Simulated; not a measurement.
# SI, a composed functional: a self-consistent calculation at fixed positions

Program: an electronic-structure code (development build), plane waves with its own PAW datasets. The cell is a known structure type with other elements put in, at an estimated volume. It was generated, and needn't be a real material.

## Input

Lengths are in Å, energies in eV and positions fractional. Keys for the starting density, mixing and convergence are left out.

```yaml
crystal:
  lattice:
    - [0.0, 3.020046, 3.020046]
    - [3.020046, 0.0, 3.020046]
    - [3.020046, 3.020046, 0.0]
  atoms:
    - { symbol: S, position: [0.0, 0.0, 0.0] }
    - { symbol: I, position: [0.5, 0.5, 0.5] }
kpoints:
  mp_grid: { grid: [5, 5, 5], shift: [0.0, 0.0, 0.0] }
magnetization:
  spin_polarized: false
scf:
  occupations: { method: gaussian, width: 0.0312 }
  lower_state_search: "off"
hamiltonian:
  pseudopotentials: { kind: paw }
  xc: { exchange: r2scan, correlation: pbe }
basis:
  ecutwfc: 500
```

## Result

- Free energy: -8431.7334 eV per cell, -4215.8667 eV per atom (its zero depends on the PAW datasets)
- Energy extrapolated to zero smearing: -8431.7317 eV per cell
- Valence electrons: 23
- k-points at the start of the run: 10
- Spin: not polarised

Electrons near each atom are the smooth valence density's integral over a sphere (radii in Å: S 1.32, I 1.40). The spheres may overlap, only waves up to 11 Å⁻¹ are summed, and the values aren't ionic charges.

| Atom | Electrons |
|---|---|
| S 1 | 4.98 |
| I 2 | 14.86 |

Long-wave Fourier components of the smooth valence density, as its integral over the cell times exp(-iG·r), in electrons:

| h k l | d, Å | Re | Im |
|---|---|---|---|
| 0 0 1 | 3.487 | -8.06 | 0.00 |
| 0 1 0 | 3.487 | -8.06 | 0.00 |
| 1 0 0 | 3.487 | -8.06 | 0.00 |
| 1 1 1 | 3.487 | -8.06 | 0.00 |
| 0 1 1 | 3.020 | 12.6 | 0.00 |
| 1 0 1 | 3.020 | 12.6 | 0.00 |
| 1 1 0 | 3.020 | 12.6 | 0.00 |
| 0 1 -1 | 2.135 | 8.03 | 0.00 |
| 1 0 -1 | 2.135 | 8.03 | 0.00 |
| 1 1 2 | 2.135 | 8.03 | 0.00 |
| 1 2 1 | 2.135 | 8.03 | 0.00 |
| 1 -1 0 | 2.135 | 8.03 | 0.00 |
| 2 1 1 | 2.135 | 8.03 | 0.00 |
| 0 1 2 | 1.821 | -5.26 | 0.00 |

This state isn't known to be the ground state.
